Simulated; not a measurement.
# Ga3SiO6, PBE: a self-consistent calculation at fixed positions

Program: an electronic-structure code (development build), plane waves with its own PAW datasets. The cell is a crystal's, with a point defect. It was generated, and needn't be a real material.

## Input

Lengths are in Å, energies in eV and positions fractional. Keys for the starting density, mixing and convergence are left out.

```yaml
crystal:
  lattice:
    - [-0.015587, 3.089035, -0.020008]
    - [6.27614, -1.575859, 0.025079]
    - [1.408711, 0.029977, -5.696479]
  atoms:
    - { symbol: Ga, position: [0.112293, 0.183773, 0.21392] }
    - { symbol: Ga, position: [0.937367, 0.821179, 0.777227] }
    - { symbol: Si, position: [0.677205, 0.329625, 0.676016] }
    - { symbol: Ga, position: [0.385498, 0.685411, 0.32769] }
    - { symbol: O, position: [0.147173, 0.321882, 0.905982] }
    - { symbol: O, position: [0.839306, 0.67414, 0.118472] }
    - { symbol: O, position: [0.157153, 0.34979, 0.448127] }
    - { symbol: O, position: [0.81878, 0.650106, 0.569496] }
    - { symbol: O, position: [0.519224, 0.994901, 0.737478] }
    - { symbol: O, position: [0.495891, 0.024357, 0.2559] }
kpoints:
  mp_grid: { grid: [6, 3, 3], shift: [0.5, 0.0, 0.5] }
magnetization:
  spin_polarized: false
scf:
  occupations: { method: fermi_dirac }
  lower_state_search: "off"
hamiltonian:
  pseudopotentials: { kind: paw }
  xc: pbe
basis:
  ecutwfc: 420
```

## Result

- Free energy: -15390.9077 eV per cell, -1539.0908 eV per atom (its zero depends on the PAW datasets)
- Energy extrapolated to zero smearing: -15390.8882 eV per cell
- Valence electrons: 79
- k-points at the start of the run: 27
- Spin: not polarised

Electrons near each atom are the smooth valence density's integral over a sphere (radii in Å: Ga 1.40, Si 1.40, O 0.95). The spheres may overlap, only waves up to 11 Å⁻¹ are summed, and the values aren't ionic charges.

| Atom | Electrons |
|---|---|
| Ga 1 | 13.40 |
| Ga 2 | 13.06 |
| Si 3 | 3.79 |
| Ga 4 | 12.64 |
| O 5 | 5.70 |
| O 6 | 5.70 |
| O 7 | 5.75 |
| O 8 | 5.80 |
| O 9 | 5.73 |
| O 10 | 5.80 |

Long-wave Fourier components of the smooth valence density, as its integral over the cell times exp(-iG·r), in electrons:

| h k l | d, Å | Re | Im |
|---|---|---|---|
| 0 1 0 | 6.088 | 3.37 | 7.30 |
| 0 0 1 | 5.699 | -4.10 | -7.73 |
| 0 1 1 | 4.764 | -1.31 | -1.36 |
| 0 1 -1 | 3.741 | 11.8 | -7.66 |
| 0 2 0 | 3.044 | -17.7 | -6.67 |
| 1 -1 0 | 3.003 | 10.6 | 5.96 |
| 0 2 1 | 2.998 | -24.1 | 8.11 |
| 1 0 0 | 2.985 | 8.32 | -6.47 |
| 0 1 2 | 2.855 | -18.6 | -8.07 |
| 0 0 2 | 2.850 | -21.8 | 4.33 |
| 1 0 1 | 2.725 | -6.73 | 8.12 |
| 1 -1 -1 | 2.709 | -9.07 | -4.48 |
| 1 -1 1 | 2.608 | 17.9 | -2.76 |
| 1 0 -1 | 2.570 | 18.9 | -5.23 |

This state isn't known to be the ground state.
